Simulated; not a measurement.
# Ag2S4Sb2, PBE: a self-consistent calculation at fixed positions

Program: an electronic-structure code (development build), plane waves with its own PAW datasets. The cell is a known structure type with other elements put in, at an estimated volume. It was generated, and needn't be a real material.

## Input

Lengths are in Å, energies in eV and positions fractional. Keys for the starting density, mixing and convergence are left out.

```yaml
crystal:
  lattice:
    - [0.0, 5.843357, 0.0]
    - [5.843357, 0.0, 0.0]
    - [2.921679, 2.921679, -5.612733]
  atoms:
    - { symbol: Ag, position: [0.0, 0.0, 0.0] }
    - { symbol: Ag, position: [0.75, 0.25, 0.5] }
    - { symbol: S, position: [0.375, 0.3794, 0.75] }
    - { symbol: S, position: [0.6206, 0.125, 0.25] }
    - { symbol: S, position: [0.875, 0.8706, 0.75] }
    - { symbol: S, position: [0.1294, 0.625, 0.25] }
    - { symbol: Sb, position: [0.5, 0.5, 0.0] }
    - { symbol: Sb, position: [0.25, 0.75, 0.5] }
kpoints:
  mp_grid: { grid: [4, 4, 3], shift: [0.5, 0.5, 0.0] }
magnetization:
  spin_polarized: false
scf:
  occupations: { method: fermi_dirac }
  lower_state_search: "off"
hamiltonian:
  pseudopotentials: { kind: paw }
  xc: pbe
basis:
  ecutwfc: 420
```

## Result

- Free energy: -31757.4004 eV per cell, -3969.6751 eV per atom (its zero depends on the PAW datasets)
- Energy extrapolated to zero smearing: -31757.3820 eV per cell
- Valence electrons: 92
- k-points at the start of the run: 16
- Spin: not polarised

Electrons near each atom are the smooth valence density's integral over a sphere (radii in Å: Ag 1.40, S 1.32, Sb 1.40). The spheres may overlap, only waves up to 11 Å⁻¹ are summed, and the values aren't ionic charges.

| Atom | Electrons |
|---|---|
| Ag 1 | 18.10 |
| Ag 2 | 18.10 |
| S 3 | 5.46 |
| S 4 | 5.46 |
| S 5 | 5.46 |
| S 6 | 5.46 |
| Sb 7 | 13.14 |
| Sb 8 | 13.14 |

Long-wave Fourier components of the smooth valence density, as the integral over the cell of the density times exp(-iG·r), in electrons:

| h k l | d, Å | Re | Im |
|---|---|---|---|
| 0 1 0 | 5.183 | 4.12 | -4.12 |
| 0 1 1 | 5.183 | 4.12 | 4.12 |
| 1 0 0 | 5.183 | 4.12 | 4.12 |
| 1 0 1 | 5.183 | 4.12 | -4.12 |
| 1 1 2 | 3.328 | 46.1 | -12.4 |
| 1 -1 1 | 3.328 | 46.1 | 12.4 |
| 1 -1 -1 | 3.328 | 46.1 | -12.4 |
| 1 1 0 | 3.328 | 46.1 | 12.4 |
| 0 1 2 | 3.151 | 4.05 | -4.05 |
| 0 1 -1 | 3.151 | 4.05 | 4.05 |
| 1 0 2 | 3.151 | 4.05 | 4.05 |
| 1 0 -1 | 3.151 | 4.05 | -4.05 |
| 0 2 1 | 2.922 | 32.1 | 0.00 |
| 2 0 1 | 2.922 | 32.1 | 0.00 |

This state isn't known to be the ground state.
